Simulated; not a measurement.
# Pd4Si2O8, r2SCAN +U: a self-consistent calculation at fixed positions

Program: an electronic-structure code (development build), plane waves with its own PAW datasets. The cell is a known structure type with other elements put in, at an estimated volume. It was generated, and needn't be a real material.

## Input

Lengths are in Å, energies in eV and positions fractional. Keys for the starting density, mixing and convergence are left out.

```yaml
crystal:
  lattice:
    - [0.0, 4.2006825, 4.2006825]
    - [4.2006825, 0.0, 4.2006825]
    - [4.2006825, 4.2006825, 0.0]
  atoms:
    - { symbol: Pd, position: [0.625, 0.625, 0.625] }
    - { symbol: Pd, position: [0.125, 0.625, 0.625] }
    - { symbol: Pd, position: [0.625, 0.625, 0.125] }
    - { symbol: Pd, position: [0.625, 0.125, 0.625] }
    - { symbol: Si, position: [0.0, 0.0, 0.0] }
    - { symbol: Si, position: [0.25, 0.25, 0.25] }
    - { symbol: O, position: [0.3688, 0.3688, 0.3688] }
    - { symbol: O, position: [0.3564, 0.8812, 0.8812] }
    - { symbol: O, position: [0.3688, 0.3688, 0.8936] }
    - { symbol: O, position: [0.8812, 0.3564, 0.8812] }
    - { symbol: O, position: [0.8936, 0.3688, 0.3688] }
    - { symbol: O, position: [0.8812, 0.8812, 0.8812] }
    - { symbol: O, position: [0.3688, 0.8936, 0.3688] }
    - { symbol: O, position: [0.8812, 0.8812, 0.3564] }
kpoints:
  mp_grid: { grid: [4, 4, 4], shift: [0.0, 0.0, 0.0] }
magnetization:
  spin_polarized: false
scf:
  occupations: { method: fermi_dirac }
  lower_state_search: "off"
hamiltonian:
  pseudopotentials: { kind: paw }
  xc: r2scan
  hubbard:
    projectors: all-electron-ortho-atomic
    sites: [{ species: Pd, l: d, u_eff: 3.23 }]
basis:
  ecutwfc: 500
```

## Result

- Free energy: -33757.4586 eV per cell, -2411.2470 eV per atom (its zero depends on the PAW datasets)
- Energy extrapolated to zero smearing: -33757.2075 eV per cell
- Valence electrons: 128
- k-points at the start of the run: 8
- Spin: not polarised

Electrons near each atom are the smooth valence density's integral over a sphere (radii in Å: Pd 1.40, Si 1.40, O 0.95). The spheres may overlap, only waves up to 11 Å⁻¹ are summed, and the values aren't ionic charges.

| Atom | Electrons |
|---|---|
| Pd 1 | 17.43 |
| Pd 2 | 17.43 |
| Pd 3 | 17.43 |
| Pd 4 | 17.43 |
| Si 5 | 5.64 |
| Si 6 | 5.64 |
| O 7 | 5.77 |
| O 8 | 5.77 |
| O 9 | 5.77 |
| O 10 | 5.77 |
| O 11 | 5.77 |
| O 12 | 5.77 |
| O 13 | 5.77 |
| O 14 | 5.77 |

Eigenvalues of the Hubbard occupation matrices (for one spin):

- Pd 1 4d: 0.70 0.70 0.99 0.99 0.99
- Pd 2 4d: 0.70 0.70 0.99 0.99 0.99
- Pd 3 4d: 0.70 0.70 0.99 0.99 0.99
- Pd 4 4d: 0.70 0.70 0.99 0.99 0.99

Long-wave Fourier components of the smooth valence density, as its integral over the cell times exp(-iG·r), in electrons:

| h k l | d, Å | Re | Im |
|---|---|---|---|
| 0 0 1 | 4.851 | -17.2 | 17.2 |
| 0 1 0 | 4.851 | -17.2 | 17.2 |
| 1 0 0 | 4.851 | -17.2 | 17.2 |
| 1 1 1 | 4.851 | -17.2 | -17.2 |
| 0 1 -1 | 2.970 | 1.89 | 0.00 |
| 1 0 -1 | 2.970 | 1.89 | 0.00 |
| 1 1 2 | 2.970 | 1.89 | 0.00 |
| 1 2 1 | 2.970 | 1.89 | 0.00 |
| 1 -1 0 | 2.970 | 1.89 | 0.00 |
| 2 1 1 | 2.970 | 1.89 | 0.00 |
| 0 1 2 | 2.533 | 15.1 | 15.1 |
| 0 2 1 | 2.533 | 15.1 | 15.1 |
| 1 0 2 | 2.533 | 15.1 | 15.1 |
| 1 1 -1 | 2.533 | 15.1 | -15.1 |

This state isn't known to be the ground state.
